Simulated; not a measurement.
# NiCuLi2S4, r2SCAN +U: a self-consistent calculation at fixed positions

Program: an electronic-structure code (development build), plane waves with its own PAW datasets. The cell is a known structure type with other elements put in, at an estimated volume. It was generated, and needn't be a real material.

## Input

Lengths are in Å, energies in eV and positions fractional. Keys for the starting density, mixing and convergence are left out.

```yaml
crystal:
  lattice:
    - [4.20086932, 4.26377804, 0.0]
    - [4.20086932, -4.26377804, 0.0]
    - [4.20729623, 0.0, -4.23234171]
  atoms:
    - { symbol: Ni, position: [0.0054, 0.9946, 0.5], spin: 2.0 }
    - { symbol: Cu, position: [0.25505, 0.74495, 0.0], spin: 1.0 }
    - { symbol: Li, position: [0.7966, 0.2034, 0.0], spin: 0.0 }
    - { symbol: Li, position: [0.5373, 0.4627, 0.5], spin: 0.0 }
    - { symbol: S, position: [0.6156, 0.8502, 0.9741], spin: 0.0 }
    - { symbol: S, position: [0.1498, 0.3844, 0.0259], spin: 0.0 }
    - { symbol: S, position: [0.3335, 0.0803, 0.5618], spin: 0.0 }
    - { symbol: S, position: [0.9197, 0.6665, 0.4382], spin: 0.0 }
kpoints:
  mp_grid: { grid: [4, 4, 4], shift: [0.5, 0.5, 0.0] }
magnetization:
  spin_polarized: true
scf:
  occupations: { method: cold, width: 0.012 }
hamiltonian:
  pseudopotentials: { kind: paw }
  xc: r2scan
  hubbard:
    projectors: all-electron-ortho-atomic
    sites:
      - { species: Cu, l: d, u_eff: 4.34 }
      - { species: Ni, l: d, u_eff: 3.11 }
basis:
  ecutwfc: 500
```

## Result

- Free energy: -16511.8094 eV per cell, -2063.9762 eV per atom (its zero depends on the PAW datasets)
- Energy extrapolated to zero smearing: -16511.8095 eV per cell
- Valence electrons: 67
- k-points at the start of the run: 22
- Spin: collinear
- Total spin moment of the cell: about 1.1 μB

Electrons near each atom are the smooth valence density's integral over a sphere (radii in Å: Ni 1.38, Cu 1.40, Li 1.40, S 1.32). The spheres may overlap, only waves up to 11 Å⁻¹ are summed, and the values aren't ionic charges. The spin moments are the program's own, from other spheres that don't overlap.

| Atom | Electrons | Spin moment, μB |
|---|---|---|
| Ni 1 | 17.59 | 1.38 |
| Cu 2 | 19.29 | -0.10 |
| Li 3 | 2.58 | 0.00 |
| Li 4 | 2.81 | 0.01 |
| S 5 | 5.35 | -0.04 |
| S 6 | 5.35 | -0.04 |
| S 7 | 5.35 | -0.02 |
| S 8 | 5.35 | -0.02 |

Long-wave Fourier components of the smooth valence density, as its integral over the cell times exp(-iG·r), in electrons:

| h k l | d, Å | Re | Im |
|---|---|---|---|
| 0 1 1 | 4.889 | -14.5 | 17.0 |
| 1 0 1 | 4.889 | -14.5 | -17.0 |
| 0 1 0 | 4.884 | 14.6 | 17.1 |
| 1 0 0 | 4.884 | 14.6 | -17.1 |
| 1 -1 0 | 4.264 | -0.30 | 0.15 |
| 0 0 1 | 4.232 | 1.58 | 0.00 |
| 1 1 1 | 4.201 | 1.52 | 0.00 |
| 1 -1 1 | 3.004 | -30.5 | 13.7 |
| 1 -1 -1 | 3.004 | -30.5 | 13.7 |
| 0 2 1 | 2.993 | -31.6 | 6.27 |
| 2 0 1 | 2.993 | -31.6 | -6.27 |
| 1 1 2 | 2.984 | 22.1 | 0.00 |
| 1 1 0 | 2.979 | 22.0 | 0.00 |
| 1 -2 -1 | 2.566 | -10.8 | 11.3 |

This state isn't known to be the ground state.
